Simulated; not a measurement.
# Ag2Se2K2, PBEsol: a self-consistent calculation at fixed positions

Program: an electronic-structure code (development build), plane waves with its own PAW datasets. The cell matches entry 1509424 of the Crystallography Open Database, at 0.987 times its volume per atom.

## Input

Lengths are in Å, energies in eV and positions fractional. Keys for the starting density, mixing and convergence are left out.

```yaml
crystal:
  lattice:
    - [4.50096918, 0.0, 0.0]
    - [0.0, 4.50096918, 0.0]
    - [0.0, 0.0, 7.55804339]
  atoms:
    - { symbol: Ag, position: [0.0, 0.0, 0.0] }
    - { symbol: Ag, position: [0.5, 0.5, 0.0] }
    - { symbol: Se, position: [0.0, 0.5, 0.2158] }
    - { symbol: Se, position: [0.5, 0.0, 0.7842] }
    - { symbol: K, position: [0.0, 0.5, 0.6579] }
    - { symbol: K, position: [0.5, 0.0, 0.3421] }
kpoints:
  mp_grid: { grid: [4, 4, 3], shift: [0.0, 0.0, 0.5] }
magnetization:
  spin_polarized: false
scf:
  occupations: { method: fermi_dirac }
  lower_state_search: "off"
hamiltonian:
  pseudopotentials: { kind: paw }
  xc: pbesol
basis:
  ecutwfc: 420
```

## Result

- Free energy: -28928.8201 eV per cell, -4821.4700 eV per atom (its zero depends on the PAW datasets)
- Energy extrapolated to zero smearing: -28928.8183 eV per cell
- Valence electrons: 88
- k-points at the start of the run: 12
- Spin: not polarised

Electrons near each atom are the smooth valence density's integral over a sphere (radii in Å: Ag 1.40, Se 1.40, K 1.40). The spheres may overlap, only waves up to 11 Å⁻¹ are summed, and the values aren't ionic charges.

| Atom | Electrons |
|---|---|
| Ag 1 | 18.00 |
| Ag 2 | 18.00 |
| Se 3 | 15.00 |
| Se 4 | 15.00 |
| K 5 | 7.85 |
| K 6 | 7.85 |

Long-wave Fourier components of the smooth valence density, as the integral over the cell of the density times exp(-iG·r), in electrons:

| h k l | d, Å | Re | Im |
|---|---|---|---|
| 0 0 1 | 7.558 | 33.1 | 0.00 |
| 0 1 1 | 3.867 | 0.00 | 14.4 |
| 0 1 -1 | 3.867 | 0.00 | -14.4 |
| 1 0 1 | 3.867 | 0.00 | -14.4 |
| 1 0 -1 | 3.867 | 0.00 | 14.4 |
| 0 0 2 | 3.779 | 1.41 | 0.00 |
| 1 1 0 | 3.183 | -6.93 | 0.00 |
| 1 -1 0 | 3.183 | -6.93 | 0.00 |
| 1 1 1 | 2.933 | 25.8 | 0.00 |
| 1 1 -1 | 2.933 | 25.8 | 0.00 |
| 1 -1 1 | 2.933 | 25.8 | 0.00 |
| 1 -1 -1 | 2.933 | 25.8 | 0.00 |
| 0 1 2 | 2.894 | 0.00 | 17.7 |
| 0 1 -2 | 2.894 | 0.00 | -17.7 |

This state isn't known to be the ground state.
